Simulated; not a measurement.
# I2B2N2H10, r2SCAN: a self-consistent calculation at fixed positions

Program: an electronic-structure code (development build), plane waves with its own PAW datasets. The cell is a known structure type with other elements put in, at an estimated volume. It was generated, and needn't be a real material.

## Input

Lengths are in Å, energies in eV and positions fractional. Keys for the starting density, mixing and convergence are left out.

```yaml
crystal:
  lattice:
    - [3.605975, 3.186441, 0.0]
    - [3.605975, -3.186441, 0.0]
    - [0.0, 0.0, -8.921068]
  atoms:
    - { symbol: I, position: [0.65433, 0.34567, 0.15496] }
    - { symbol: I, position: [0.34567, 0.65433, 0.65496] }
    - { symbol: B, position: [0.8555, 0.1445, 0.9748] }
    - { symbol: B, position: [0.1445, 0.8555, 0.4748] }
    - { symbol: "N", position: [0.1028, 0.8972, 0.0465] }
    - { symbol: "N", position: [0.8972, 0.1028, 0.5465] }
    - { symbol: H, position: [0.97, 0.316, 0.908] }
    - { symbol: H, position: [0.03, 0.684, 0.408] }
    - { symbol: H, position: [0.684, 0.03, 0.908] }
    - { symbol: H, position: [0.316, 0.97, 0.408] }
    - { symbol: H, position: [0.212899, 0.787101, 0.951919] }
    - { symbol: H, position: [0.787101, 0.212899, 0.451919] }
    - { symbol: H, position: [0.011496, 0.7436, 0.116048] }
    - { symbol: H, position: [0.988504, 0.2564, 0.616048] }
    - { symbol: H, position: [0.2564, 0.988504, 0.116048] }
    - { symbol: H, position: [0.7436, 0.011496, 0.616048] }
kpoints:
  mp_grid: { grid: [4, 4, 2], shift: [0.0, 0.0, 0.0] }
magnetization:
  spin_polarized: false
scf:
  occupations: { method: fermi_dirac }
  lower_state_search: "off"
hamiltonian:
  pseudopotentials: { kind: paw }
  xc: r2scan
basis:
  ecutwfc: 500
```

## Result

- Free energy: -16302.5441 eV per cell, -1018.9090 eV per atom (its zero depends on the PAW datasets)
- Energy extrapolated to zero smearing: -16302.5441 eV per cell
- Valence electrons: 60
- k-points at the start of the run: 14
- Spin: not polarised

Electrons near each atom are the smooth valence density's integral over a sphere (radii in Å: I 1.40, B 1.15, N 1.02, H 0.66). The spheres may overlap, only waves up to 11 Å⁻¹ are summed, and the values aren't ionic charges.

| Atom | Electrons |
|---|---|
| I 1 | 15.27 |
| I 2 | 15.27 |
| B 3 | 3.48 |
| B 4 | 3.48 |
| N 5 | 5.34 |
| N 6 | 5.34 |
| H 7 | 0.80 |
| H 8 | 0.80 |
| H 9 | 0.80 |
| H 10 | 0.80 |
| H 11 | 0.81 |
| H 12 | 0.81 |
| H 13 | 0.81 |
| H 14 | 0.81 |
| H 15 | 0.81 |
| H 16 | 0.81 |

Long-wave Fourier components of the smooth valence density, as its integral over the cell times exp(-iG·r), in electrons:

| h k l | d, Å | Re | Im |
|---|---|---|---|
| 1 0 0 | 4.776 | -3.02 | 0.00 |
| 0 1 0 | 4.776 | -3.02 | 0.00 |
| 0 0 2 | 4.460 | 4.12 | -26.6 |
| 0 1 1 | 4.210 | -13.8 | -9.40 |
| 0 1 -1 | 4.210 | 13.8 | -9.40 |
| 1 0 1 | 4.210 | 13.8 | 9.40 |
| 1 0 -1 | 4.210 | -13.8 | 9.40 |
| 1 1 0 | 3.606 | 34.9 | 0.00 |
| 1 0 2 | 3.260 | 11.7 | 8.81 |
| 1 0 -2 | 3.260 | 11.7 | -8.81 |
| 0 1 2 | 3.260 | 11.7 | 8.81 |
| 0 1 -2 | 3.260 | 11.7 | -8.81 |
| 1 -1 0 | 3.186 | -9.48 | 0.00 |
| 1 -1 1 | 3.001 | -20.5 | -14.3 |

This state isn't known to be the ground state.
